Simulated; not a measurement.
# Gd4V4Mn4, a composed functional: a self-consistent calculation at fixed positions

Program: an electronic-structure code (development build), plane waves with its own PAW datasets. The cell is a known structure type with other elements put in, at an estimated volume. It was generated, and needn't be a real material.

## Input

Lengths are in Å, energies in eV and positions fractional. Keys for the starting density, mixing and convergence are left out.

```yaml
crystal:
  lattice:
    - [7.0439, 0.0, 0.0]
    - [0.0, 4.115781, 0.0]
    - [0.0, 0.0, 8.089162]
  atoms:
    - { symbol: Gd, position: [0.523, 0.25, 0.322] }
    - { symbol: Gd, position: [0.977, 0.75, 0.822] }
    - { symbol: Gd, position: [0.023, 0.25, 0.178] }
    - { symbol: Gd, position: [0.477, 0.75, 0.678] }
    - { symbol: V, position: [0.768, 0.25, 0.624] }
    - { symbol: V, position: [0.732, 0.75, 0.124] }
    - { symbol: V, position: [0.268, 0.25, 0.876] }
    - { symbol: V, position: [0.232, 0.75, 0.376] }
    - { symbol: Mn, position: [0.145, 0.25, 0.562] }
    - { symbol: Mn, position: [0.355, 0.75, 0.062] }
    - { symbol: Mn, position: [0.645, 0.25, 0.938] }
    - { symbol: Mn, position: [0.855, 0.75, 0.438] }
kpoints:
  mp_grid: { grid: [3, 5, 3], shift: [0.0, 0.0, 0.5] }
magnetization:
  spin_polarized: false
scf:
  occupations: { method: fermi_dirac }
  lower_state_search: "off"
hamiltonian:
  pseudopotentials: { kind: paw }
  xc:
    exchange: { pbe: { weight: 1.0, kappa: 1.223, mu: 0.1784 } }
    correlation: { pbe: { weight: 1.0, beta: 0.0656 } }
basis:
  ecutwfc: 420
```

## Result

- Free energy: -64276.1405 eV per cell, -5356.3450 eV per atom (its zero depends on the PAW datasets)
- Energy extrapolated to zero smearing: -64274.3987 eV per cell
- Valence electrons: 184
- k-points at the start of the run: 12
- Spin: not polarised

Electrons near each atom are the smooth valence density's integral over a sphere (radii in Å: Gd 1.40, V 1.40, Mn 1.40). The spheres may overlap, only waves up to 11 Å⁻¹ are summed, and the values aren't ionic charges.

| Atom | Electrons |
|---|---|
| Gd 1 | 15.95 |
| Gd 2 | 15.95 |
| Gd 3 | 15.95 |
| Gd 4 | 15.95 |
| V 5 | 12.12 |
| V 6 | 12.12 |
| V 7 | 12.12 |
| V 8 | 12.12 |
| Mn 9 | 14.36 |
| Mn 10 | 14.36 |
| Mn 11 | 14.36 |
| Mn 12 | 14.36 |

Long-wave Fourier components of the smooth valence density, as its integral over the cell times exp(-iG·r), in electrons:

| h k l | d, Å | Re | Im |
|---|---|---|---|
| 1 0 1 | 5.312 | -8.01 | 0.00 |
| 1 0 -1 | 5.312 | -8.01 | 0.00 |
| 0 0 2 | 4.045 | 2.87 | 0.00 |
| 0 1 1 | 3.668 | 0.23 | 0.00 |
| 0 1 -1 | 3.668 | -0.23 | 0.00 |
| 2 0 0 | 3.522 | -1.84 | 0.00 |
| 1 0 2 | 3.507 | 5.97 | 0.00 |
| 1 0 -2 | 3.507 | -5.97 | 0.00 |
| 1 1 1 | 3.253 | 4.26 | 0.00 |
| 1 1 -1 | 3.253 | 4.26 | 0.00 |
| 1 -1 1 | 3.253 | -4.26 | 0.00 |
| 1 -1 -1 | 3.253 | -4.26 | 0.00 |
| 2 0 1 | 3.229 | -1.03 | 0.00 |
| 2 0 -1 | 3.229 | 1.03 | 0.00 |

This state isn't known to be the ground state.
